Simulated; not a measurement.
# Li2P2Te6, r2SCAN: a self-consistent calculation at fixed positions

Program: an electronic-structure code (development build), plane waves with its own PAW datasets. The cell is a known structure type with other elements put in, at an estimated volume. It was generated, and needn't be a real material.

## Input

Lengths are in Å, energies in eV and positions fractional. Keys for the starting density, mixing and convergence are left out.

```yaml
crystal:
  lattice:
    - [6.319859, 3.983883, 0.0]
    - [6.319859, -3.983883, 0.0]
    - [4.316251, 0.0, -6.035171]
  atoms:
    - { symbol: Li, position: [0.2407, 0.7593, 0.0] }
    - { symbol: Li, position: [0.7593, 0.2407, 0.0] }
    - { symbol: P, position: [0.1539, 0.1539, 0.4194] }
    - { symbol: P, position: [0.8461, 0.8461, 0.5806] }
    - { symbol: Te, position: [0.7788, 0.2212, 0.5] }
    - { symbol: Te, position: [0.2212, 0.7788, 0.5] }
    - { symbol: Te, position: [0.1978, 0.1978, 0.6739] }
    - { symbol: Te, position: [0.8022, 0.8022, 0.3261] }
    - { symbol: Te, position: [0.3192, 0.3192, 0.0615] }
    - { symbol: Te, position: [0.6808, 0.6808, 0.9385] }
kpoints:
  mp_grid: { grid: [3, 3, 3], shift: [0.5, 0.5, 0.0] }
magnetization:
  spin_polarized: false
scf:
  occupations: { method: gaussian, width: 0.0582 }
  lower_state_search: "off"
hamiltonian:
  pseudopotentials: { kind: paw }
  xc: r2scan
total_charge: -2
basis:
  ecutwfc: 500
```

## Result

- Free energy: -43883.9111 eV per cell, -4388.3911 eV per atom (its zero depends on the PAW datasets)
- Energy extrapolated to zero smearing: -43883.9079 eV per cell
- Valence electrons: 114
- k-points at the start of the run: 10
- Spin: not polarised

Electrons near each atom are the smooth valence density's integral over a sphere (radii in Å: Li 1.40, P 1.39, Te 1.40). The spheres may overlap, only waves up to 11 Å⁻¹ are summed, and the values aren't ionic charges.

| Atom | Electrons |
|---|---|
| Li 1 | 2.50 |
| Li 2 | 2.50 |
| P 3 | 5.28 |
| P 4 | 5.28 |
| Te 5 | 14.34 |
| Te 6 | 14.34 |
| Te 7 | 14.36 |
| Te 8 | 14.36 |
| Te 9 | 14.39 |
| Te 10 | 14.39 |

Long-wave Fourier components of the smooth valence density, as its integral over the cell times exp(-iG·r), in electrons:

| h k l | d, Å | Re | Im |
|---|---|---|---|
| 1 0 0 | 6.298 | 6.95 | 0.00 |
| 0 1 0 | 6.298 | 6.95 | 0.00 |
| 0 0 1 | 6.035 | -16.4 | 0.00 |
| 1 1 1 | 5.998 | -7.20 | 0.00 |
| 0 1 1 | 5.430 | -12.0 | 0.00 |
| 1 0 1 | 5.430 | -12.0 | 0.00 |
| 1 1 0 | 5.141 | -9.34 | 0.00 |
| 1 -1 0 | 3.984 | 25.7 | 0.00 |
| 1 0 -1 | 3.742 | -27.4 | 0.00 |
| 0 1 -1 | 3.742 | -27.4 | 0.00 |
| 2 1 1 | 3.724 | 19.5 | 0.00 |
| 1 2 1 | 3.724 | 19.5 | 0.00 |
| 1 1 2 | 3.710 | 29.8 | 0.00 |
| 1 -1 1 | 3.325 | 21.3 | 0.00 |

This state isn't known to be the ground state.
